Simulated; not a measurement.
# TiRb2Cl6, a composed functional: a self-consistent calculation at fixed positions

Program: an electronic-structure code (development build), plane waves with its own PAW datasets. The cell matches entry 1010193 of the Crystallography Open Database, at 1.036 times its volume per atom.

## Input

Lengths are in Å, energies in eV and positions fractional. Keys for the starting density, mixing and convergence are left out.

```yaml
crystal:
  lattice:
    - [0.0, 5.020446, 5.020446]
    - [5.020446, 0.0, 5.020446]
    - [5.020446, 5.020446, 0.0]
  atoms:
    - { symbol: Ti, position: [0.0, 0.0, 0.0] }
    - { symbol: Rb, position: [0.25, 0.25, 0.25] }
    - { symbol: Rb, position: [0.75, 0.75, 0.75] }
    - { symbol: Cl, position: [0.765, 0.235, 0.235] }
    - { symbol: Cl, position: [0.235, 0.765, 0.235] }
    - { symbol: Cl, position: [0.235, 0.765, 0.765] }
    - { symbol: Cl, position: [0.765, 0.235, 0.765] }
    - { symbol: Cl, position: [0.235, 0.235, 0.765] }
    - { symbol: Cl, position: [0.765, 0.765, 0.235] }
kpoints:
  mp_grid: { grid: [2, 2, 2], shift: [0, 0, 0] }
magnetization:
  spin_polarized: false
scf:
  occupations: { method: fermi_dirac, width: 0.1027 }
hamiltonian:
  pseudopotentials: { kind: paw }
  xc: { exchange: pbe, correlation: pbe, exx: { coeff: 0.371 } }
basis:
  ecutwfc: 420
```

## Result

The hybrid ran on the mesh above. Its free energy and density were then corrected to a 3×3×3 mesh, by adding the change that a PBE run showed between the two meshes.

- Free energy: -15542.9505 eV per cell, -1726.9945 eV per atom (its zero depends on the PAW datasets)
- Valence electrons: 72
- k-points at the start of the run: 3
- Spin: not polarised

Electrons near each atom are the smooth valence density's integral over a sphere (radii in Å: Ti 1.40, Rb 1.40, Cl 1.28). The spheres may overlap, only waves up to 11 Å⁻¹ are summed, and the values aren't ionic charges.

| Atom | Electrons |
|---|---|
| Ti 1 | 10.86 |
| Rb 2 | 7.44 |
| Rb 3 | 7.44 |
| Cl 4 | 6.26 |
| Cl 5 | 6.26 |
| Cl 6 | 6.26 |
| Cl 7 | 6.26 |
| Cl 8 | 6.26 |
| Cl 9 | 6.26 |

Long-wave Fourier components of the smooth valence density, as its integral over the cell times exp(-iG·r), in electrons:

| h k l | d, Å | Re | Im |
|---|---|---|---|
| 0 1 0 | 5.797 | 13.3 | 0.00 |
| 1 0 0 | 5.797 | 13.3 | 0.00 |
| 1 1 1 | 5.797 | 13.3 | 0.00 |
| 0 0 1 | 5.797 | 13.3 | 0.00 |
| 0 1 1 | 5.020 | 7.76 | 0.00 |
| 1 0 1 | 5.020 | 7.76 | 0.00 |
| 1 1 0 | 5.020 | 7.76 | 0.00 |
| 1 -1 0 | 3.550 | 9.54 | 0.00 |
| 1 2 1 | 3.550 | 9.54 | 0.00 |
| 2 1 1 | 3.550 | 9.54 | 0.00 |
| 0 1 -1 | 3.550 | 9.54 | 0.00 |
| 1 0 -1 | 3.550 | 9.54 | 0.00 |
| 1 1 2 | 3.550 | 9.54 | 0.00 |
| 0 2 1 | 3.027 | 6.36 | 0.00 |

This state isn't known to be the ground state.
